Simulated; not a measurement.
# AlNi, ωPBEh: a self-consistent calculation at fixed positions

Program: an electronic-structure code (development build), plane waves with its own PAW datasets. The cell is strained, with displaced atoms. It was generated, and needn't be a real material.

## Input

Lengths are in Å, energies in eV and positions fractional. Keys for the starting density, mixing and convergence are left out.

```yaml
crystal:
  lattice:
    - [2.843468, -0.05142, 0.102227]
    - [-0.05142, 2.772466, -0.010174]
    - [0.102227, -0.010174, 2.918179]
  atoms:
    - { symbol: Al, position: [0.095919, 0.062723, 0.943963], spin: 0.0 }
    - { symbol: Ni, position: [0.470114, 0.460279, 0.538008], spin: 2.0 }
kpoints:
  mp_grid: { grid: [4, 4, 4], shift: [0, 0, 0] }
magnetization:
  spin_polarized: true
scf:
  occupations: { method: gaussian, width: 0.0916 }
hamiltonian:
  pseudopotentials: { kind: paw }
  xc: wpbeh
basis:
  ecutwfc: 420
```

## Result

The hybrid ran on the mesh above. Its free energy and density were then corrected to a 6×6×6 mesh, by adding the change that a PBE run showed between the two meshes.

- Free energy: -6376.4709 eV per cell, -3188.2355 eV per atom (its zero depends on the PAW datasets)
- Valence electrons: 21
- k-points at the start of the run: 36
- Spin: collinear, with every site's spin moment under 0.01 μB

Electrons near each atom are the smooth valence density's integral over a sphere (radii in Å: Al 1.40, Ni 1.38). The spheres may overlap, only waves up to 11 Å⁻¹ are summed, and the values aren't ionic charges.

| Atom | Electrons |
|---|---|
| Al 1 | 3.30 |
| Ni 2 | 18.24 |

Long-wave Fourier components of the smooth valence density, as its integral over the cell times exp(-iG·r), in electrons:

| h k l | d, Å | Re | Im |
|---|---|---|---|
| 0 0 1 | 2.913 | -12.7 | 3.44 |
| 1 0 0 | 2.837 | -12.8 | -2.82 |
| 0 1 0 | 2.771 | -12.5 | -3.47 |
| 1 0 1 | 2.108 | 10.9 | -0.54 |
| 1 -1 0 | 2.019 | 10.5 | -0.63 |
| 0 1 -1 | 2.013 | 9.15 | 5.05 |
| 0 1 1 | 2.002 | 10.4 | 0.12 |
| 1 0 -1 | 1.964 | 9.24 | 4.41 |
| 1 1 0 | 1.947 | 9.14 | 4.49 |
| 1 -1 1 | 1.703 | -8.82 | 2.68 |
| 1 1 1 | 1.653 | -8.75 | -1.65 |
| 1 -1 -1 | 1.619 | -8.60 | -1.43 |
| 1 1 -1 | 1.586 | -6.55 | -5.06 |
| 0 0 2 | 1.456 | 6.61 | -3.55 |

This state isn't known to be the ground state.
